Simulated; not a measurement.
# H4O8S2, PBE: a self-consistent calculation at fixed positions

Program: an electronic-structure code (development build), plane waves with its own PAW datasets. The cell is a slab in vacuum. It was generated, and needn't be a real material.

## Input

Lengths are in Å, energies in eV and positions fractional. Keys for the starting density, mixing and convergence are left out.

```yaml
crystal:
  lattice:
    - [4.633691, 0.0, 0.0]
    - [-2.003134, -8.061438, 0.0]
    - [0.0, 0.0, 16.747101]
  atoms:
    - { symbol: H, position: [0.168538, 0.659927, 0.088698] }
    - { symbol: H, position: [0.840787, 0.937249, 0.153822] }
    - { symbol: H, position: [0.493086, 0.407511, 0.080738] }
    - { symbol: H, position: [0.815318, 0.133749, 0.014654] }
    - { symbol: O, position: [0.955321, 0.686385, 0.026287] }
    - { symbol: O, position: [0.113522, 0.903868, 0.182782] }
    - { symbol: O, position: [0.714412, 0.382575, 0.141215] }
    - { symbol: O, position: [0.08568, 0.259837, 0.218518] }
    - { symbol: O, position: [0.315067, 0.678308, 0.131903] }
    - { symbol: O, position: [0.638291, 0.936612, 0.139409] }
    - { symbol: O, position: [0.350894, 0.391424, 0.038204] }
    - { symbol: O, position: [0.025116, 0.141723, 0.027187] }
    - { symbol: S, position: [0.361654, 0.826804, 0.196635] }
    - { symbol: S, position: [0.842345, 0.336211, 0.211119] }
kpoints:
  mp_grid: { grid: [4, 3, 1], shift: [0.5, 0.0, 0.0] }
magnetization:
  spin_polarized: false
scf:
  occupations: { method: fermi_dirac }
  lower_state_search: "off"
hamiltonian:
  pseudopotentials: { kind: paw }
  xc: pbe
basis:
  ecutwfc: 420
```

## Result

- Free energy: -6389.7177 eV per cell, -456.4084 eV per atom (its zero depends on the PAW datasets)
- Energy extrapolated to zero smearing: -6389.4774 eV per cell
- Valence electrons: 64
- k-points at the start of the run: 6
- Spin: not polarised

Electrons near each atom are the smooth valence density's integral over a sphere (radii in Å: H 0.66, O 0.95, S 1.32). The spheres may overlap, only waves up to 11 Å⁻¹ are summed, and the values aren't ionic charges.

| Atom | Electrons |
|---|---|
| H 1 | 1.03 |
| H 2 | 1.08 |
| H 3 | 1.12 |
| H 4 | 1.01 |
| O 5 | 5.16 |
| O 6 | 5.92 |
| O 7 | 5.95 |
| O 8 | 5.86 |
| O 9 | 5.94 |
| O 10 | 5.89 |
| O 11 | 5.48 |
| O 12 | 5.47 |
| S 13 | 7.51 |
| S 14 | 8.05 |

Long-wave Fourier components of the smooth valence density, as its integral over the cell times exp(-iG·r), in electrons:

| h k l | d, Å | Re | Im |
|---|---|---|---|
| 0 0 1 | 16.747 | 39.3 | -41.0 |
| 0 0 2 | 8.374 | -3.00 | -38.3 |
| 0 1 0 | 8.061 | -0.22 | -1.64 |
| 0 1 1 | 7.264 | -2.44 | -1.74 |
| 0 1 -1 | 7.264 | -1.45 | 2.16 |
| 0 1 2 | 5.808 | -1.71 | -0.19 |
| 0 1 -2 | 5.808 | -8.44 | 0.84 |
| 0 0 3 | 5.582 | -15.4 | -7.54 |
| 0 1 3 | 4.589 | -0.69 | -1.72 |
| 0 1 -3 | 4.589 | -9.95 | -9.63 |
| 1 0 0 | 4.497 | 8.83 | -4.69 |
| 1 -1 0 | 4.405 | -2.56 | 5.31 |
| 1 0 1 | 4.343 | 2.38 | -6.52 |
| 1 0 -1 | 4.343 | 7.64 | 1.06 |

This state isn't known to be the ground state.
